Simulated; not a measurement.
# PbLi3, PBE: a self-consistent calculation at fixed positions

Program: an electronic-structure code (development build), plane waves with its own PAW datasets. The cell matches entry 1523128 of the Crystallography Open Database, at 1.037 times its volume per atom.

## Input

Lengths are in Å, energies in eV and positions fractional. Keys for the starting density, mixing and convergence are left out.

```yaml
crystal:
  lattice:
    - [0.0, 3.384525, 3.384525]
    - [3.384525, 0.0, 3.384525]
    - [3.384525, 3.384525, 0.0]
  atoms:
    - { symbol: Pb, position: [0.0, 0.0, 0.0] }
    - { symbol: Li, position: [0.5, 0.5, 0.5] }
    - { symbol: Li, position: [0.25, 0.25, 0.25] }
    - { symbol: Li, position: [0.75, 0.75, 0.75] }
kpoints:
  mp_grid: { grid: [5, 5, 5], shift: [0.0, 0.0, 0.0] }
magnetization:
  spin_polarized: false
scf:
  occupations: { method: gaussian, width: 0.1378 }
  lower_state_search: "off"
hamiltonian:
  pseudopotentials: { kind: paw }
  xc: pbe
basis:
  ecutwfc: 420
```

## Result

- Free energy: -12521.8262 eV per cell, -3130.4565 eV per atom (its zero depends on the PAW datasets)
- Energy extrapolated to zero smearing: -12521.8158 eV per cell
- Valence electrons: 23
- k-points at the start of the run: 10
- Spin: not polarised

Electrons near each atom are the smooth valence density's integral over a sphere (radii in Å: Pb 1.40, Li 1.40). The spheres may overlap, only waves up to 11 Å⁻¹ are summed, and the values aren't ionic charges.

| Atom | Electrons |
|---|---|
| Pb 1 | 12.09 |
| Li 2 | 2.50 |
| Li 3 | 2.66 |
| Li 4 | 2.66 |

Long-wave Fourier components of the smooth valence density, as its integral over the cell times exp(-iG·r), in electrons:

| h k l | d, Å | Re | Im |
|---|---|---|---|
| 0 0 1 | 3.908 | 7.37 | 0.00 |
| 0 1 0 | 3.908 | 7.37 | 0.00 |
| 1 0 0 | 3.908 | 7.37 | 0.00 |
| 1 1 1 | 3.908 | 7.37 | 0.00 |
| 0 1 1 | 3.385 | 6.41 | 0.00 |
| 1 0 1 | 3.385 | 6.41 | 0.00 |
| 1 1 0 | 3.385 | 6.41 | 0.00 |
| 0 1 -1 | 2.393 | 10.5 | 0.00 |
| 1 0 -1 | 2.393 | 10.5 | 0.00 |
| 1 1 2 | 2.393 | 10.5 | 0.00 |
| 1 2 1 | 2.393 | 10.5 | 0.00 |
| 1 -1 0 | 2.393 | 10.5 | 0.00 |
| 2 1 1 | 2.393 | 10.5 | 0.00 |
| 0 1 2 | 2.041 | 2.85 | 0.00 |

This state isn't known to be the ground state.
